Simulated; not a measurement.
# B3H6NaSr4, a composed functional: a self-consistent calculation at fixed positions

Program: an electronic-structure code (development build), plane waves with its own PAW datasets. The cell is a known structure type with other elements put in, at an estimated volume, with no exact symmetry. It was generated, and needn't be a real material.

## Input

Lengths are in Å, energies in eV and positions fractional. Keys for the starting density, mixing and convergence are left out.

```yaml
crystal:
  lattice:
    - [-3.85083667, 3.85641841, 3.84177824]
    - [3.8655871, -3.84098518, 3.84109645]
    - [3.84557256, 3.83572107, -3.82634501]
  atoms:
    - { symbol: B, position: [0.037657, 0.519795, 0.511221] }
    - { symbol: B, position: [0.492052, 0.004476, 0.496903] }
    - { symbol: B, position: [0.509828, 0.497409, 0.012005] }
    - { symbol: H, position: [0.027459, 0.336404, 0.347155] }
    - { symbol: H, position: [0.334786, 0.004823, 0.328891] }
    - { symbol: H, position: [0.989346, 0.673081, 0.679473] }
    - { symbol: H, position: [0.687767, 0.998233, 0.678673] }
    - { symbol: H, position: [0.342046, 0.322959, 0.013877] }
    - { symbol: H, position: [0.680361, 0.688529, 0.020493] }
    - { symbol: Na, position: [0.009928, 0.021855, 0.000186] }
    - { symbol: Sr, position: [0.494003, 0.493715, 0.484303] }
    - { symbol: Sr, position: [0.494553, 0.994814, 0.994501] }
    - { symbol: Sr, position: [0.983401, 0.987726, 0.495196] }
    - { symbol: Sr, position: [0.000458, 0.49471, 0.999554] }
kpoints:
  mp_grid: { grid: [4, 4, 4], shift: [0.5, 0.0, 0.0] }
magnetization:
  spin_polarized: false
scf:
  occupations: { method: fermi_dirac }
  lower_state_search: "off"
hamiltonian:
  pseudopotentials: { kind: paw }
  xc: { exchange: rpbe, correlation: lda }
basis:
  ecutwfc: 420
```

## Result

- Free energy: -16454.4343 eV per cell, -1175.3167 eV per atom (its zero depends on the PAW datasets)
- Energy extrapolated to zero smearing: -16454.3476 eV per cell
- Valence electrons: 64
- k-points at the start of the run: 32
- Spin: not polarised

Electrons near each atom are the smooth valence density's integral over a sphere (radii in Å: B 1.15, H 0.66, Na 1.40, Sr 1.40). The spheres may overlap, only waves up to 11 Å⁻¹ are summed, and the values aren't ionic charges.

| Atom | Electrons |
|---|---|
| B 1 | 2.60 |
| B 2 | 2.63 |
| B 3 | 2.64 |
| H 4 | 0.74 |
| H 5 | 0.76 |
| H 6 | 0.68 |
| H 7 | 0.67 |
| H 8 | 0.73 |
| H 9 | 0.71 |
| Na 10 | 8.50 |
| Sr 11 | 8.05 |
| Sr 12 | 8.05 |
| Sr 13 | 8.05 |
| Sr 14 | 8.04 |

Long-wave Fourier components of the smooth valence density, as its integral over the cell times exp(-iG·r), in electrons:

| h k l | d, Å | Re | Im |
|---|---|---|---|
| 0 1 0 | 5.453 | 5.50 | -0.54 |
| 1 -1 0 | 5.450 | 5.72 | 0.94 |
| 1 0 0 | 5.447 | 5.38 | -0.80 |
| 0 0 1 | 5.442 | 5.48 | -0.81 |
| 1 0 -1 | 5.432 | 5.60 | -1.20 |
| 0 1 -1 | 5.425 | 5.57 | -2.35 |
| 1 -1 -1 | 3.856 | -8.27 | 1.63 |
| 1 -1 1 | 3.846 | -8.34 | -1.20 |
| 1 1 -1 | 3.841 | -8.33 | -3.19 |
| 0 1 1 | 3.150 | 3.37 | -0.64 |
| 1 -2 0 | 3.148 | 3.40 | 1.24 |
| 1 1 0 | 3.147 | 3.03 | 0.17 |
| 1 0 1 | 3.146 | 3.19 | 0.37 |
| 2 -1 0 | 3.145 | 3.49 | 2.12 |

This state isn't known to be the ground state.
